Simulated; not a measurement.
# N2Ir2Bi, B3LYP: a self-consistent calculation at fixed positions

Program: an electronic-structure code (development build), plane waves with its own PAW datasets. The cell is a known structure type with other elements put in, at an estimated volume. It was generated, and needn't be a real material.

## Input

Lengths are in Å, energies in eV and positions fractional. Keys for the starting density, mixing and convergence are left out.

```yaml
crystal:
  lattice:
    - [0.0, 3.665227, 0.0]
    - [3.665227, 0.0, 0.0]
    - [1.832614, 1.832614, -5.852498]
  atoms:
    - { symbol: "N", position: [0.25, 0.75, 0.5] }
    - { symbol: "N", position: [0.75, 0.25, 0.5] }
    - { symbol: Ir, position: [0.344, 0.344, 0.312] }
    - { symbol: Ir, position: [0.656, 0.656, 0.688] }
    - { symbol: Bi, position: [0.0, 0.0, 0.0] }
kpoints:
  mp_grid: { grid: [3, 3, 2], shift: [0, 0, 0] }
magnetization:
  spin_polarized: false
scf:
  occupations: { method: fermi_dirac }
hamiltonian:
  pseudopotentials: { kind: paw }
  xc: b3lyp
basis:
  ecutwfc: 420
```

## Result

The hybrid ran on the mesh above. Its free energy and density were then corrected to a 5×5×3 mesh, by adding the change that a BLYP run showed between the two meshes.

- Free energy: -37074.1714 eV per cell, -7414.8343 eV per atom (its zero depends on the PAW datasets)
- Valence electrons: 59
- k-points at the start of the run: 8
- Spin: not polarised

Electrons near each atom are the smooth valence density's integral over a sphere (radii in Å: N 1.02, Ir 1.40, Bi 1.40). The spheres may overlap, only waves up to 11 Å⁻¹ are summed, and the values aren't ionic charges.

| Atom | Electrons |
|---|---|
| N 1 | 4.78 |
| N 2 | 4.78 |
| Ir 3 | 15.97 |
| Ir 4 | 15.97 |
| Bi 5 | 12.77 |

Long-wave Fourier components of the smooth valence density, as its integral over the cell times exp(-iG·r), in electrons:

| h k l | d, Å | Re | Im |
|---|---|---|---|
| 0 0 1 | 5.853 | -7.69 | 0.00 |
| 0 1 0 | 3.498 | -3.49 | 0.00 |
| 0 1 1 | 3.498 | -3.49 | 0.00 |
| 1 0 0 | 3.498 | -3.49 | 0.00 |
| 1 0 1 | 3.498 | -3.49 | 0.00 |
| 0 0 2 | 2.926 | 0.53 | 0.00 |
| 0 1 2 | 2.671 | 24.0 | 0.00 |
| 1 0 2 | 2.671 | 24.0 | 0.00 |
| 0 1 -1 | 2.671 | 24.0 | 0.00 |
| 1 0 -1 | 2.671 | 24.0 | 0.00 |
| 1 1 1 | 2.592 | 17.8 | 0.00 |
| 1 -1 0 | 2.592 | 17.7 | 0.00 |
| 1 1 2 | 2.370 | 5.32 | 0.00 |
| 1 1 0 | 2.370 | 5.33 | 0.00 |

This state isn't known to be the ground state.
